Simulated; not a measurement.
# Al3N4, PBE: a self-consistent calculation at fixed positions

Program: an electronic-structure code (development build), plane waves with its own PAW datasets. The cell is a crystal's, with a point defect. It was generated, and needn't be a real material.

## Input

Lengths are in Å, energies in eV and positions fractional. Keys for the starting density, mixing and convergence are left out.

```yaml
crystal:
  lattice:
    - [4.665227, 2.735495, 0.010055]
    - [-1.542404, 2.713548, -0.019587]
    - [0.023733, -0.022515, 5.049889]
  atoms:
    - { symbol: Al, position: [0.328286, 0.976601, 0.009549] }
    - { symbol: Al, position: [0.82639, 0.494993, 0.992608] }
    - { symbol: Al, position: [0.159292, 0.554487, 0.488504] }
    - { symbol: "N", position: [0.317569, 0.95927, 0.375012] }
    - { symbol: "N", position: [0.838115, 0.501687, 0.380408] }
    - { symbol: "N", position: [0.179808, 0.489054, 0.877563] }
    - { symbol: "N", position: [0.69128, 0.027813, 0.885089] }
kpoints:
  mp_grid: { grid: [4, 6, 4], shift: [0.0, 0.0, 0.0] }
magnetization:
  spin_polarized: false
scf:
  occupations: { method: fermi_dirac }
  lower_state_search: "off"
hamiltonian:
  pseudopotentials: { kind: paw }
  xc: pbe
basis:
  ecutwfc: 420
```

## Result

- Free energy: -3148.7343 eV per cell, -449.8192 eV per atom (its zero depends on the PAW datasets)
- Energy extrapolated to zero smearing: -3148.6569 eV per cell
- Valence electrons: 29
- k-points at the start of the run: 52
- Spin: not polarised

Electrons near each atom are the smooth valence density's integral over a sphere (radii in Å: Al 1.40, N 1.02). The spheres may overlap, only waves up to 11 Å⁻¹ are summed, and the values aren't ionic charges.

| Atom | Electrons |
|---|---|
| Al 1 | 3.31 |
| Al 2 | 3.51 |
| Al 3 | 3.73 |
| N 4 | 4.97 |
| N 5 | 4.57 |
| N 6 | 5.09 |
| N 7 | 4.89 |

Long-wave Fourier components of the smooth valence density, as its integral over the cell times exp(-iG·r), in electrons:

| h k l | d, Å | Re | Im |
|---|---|---|---|
| 1 0 0 | 5.408 | 1.68 | -1.68 |
| 0 0 1 | 5.050 | 1.77 | -0.20 |
| 1 0 1 | 3.698 | -1.01 | 1.12 |
| 1 0 -1 | 3.684 | -0.20 | 1.06 |
| 0 1 0 | 3.121 | -0.70 | 0.33 |
| 1 1 0 | 2.719 | -4.63 | -0.05 |
| 2 0 0 | 2.704 | -8.40 | 0.65 |
| 1 -1 0 | 2.687 | -6.96 | 0.28 |
| 0 1 -1 | 2.670 | -0.76 | -0.96 |
| 0 1 1 | 2.640 | 1.47 | -1.50 |
| 0 0 2 | 2.525 | 1.23 | 11.8 |
| 1 1 -1 | 2.403 | 6.86 | 7.07 |
| 2 0 1 | 2.387 | 4.96 | -6.20 |
| 1 1 1 | 2.385 | -6.96 | 7.08 |

This state isn't known to be the ground state.
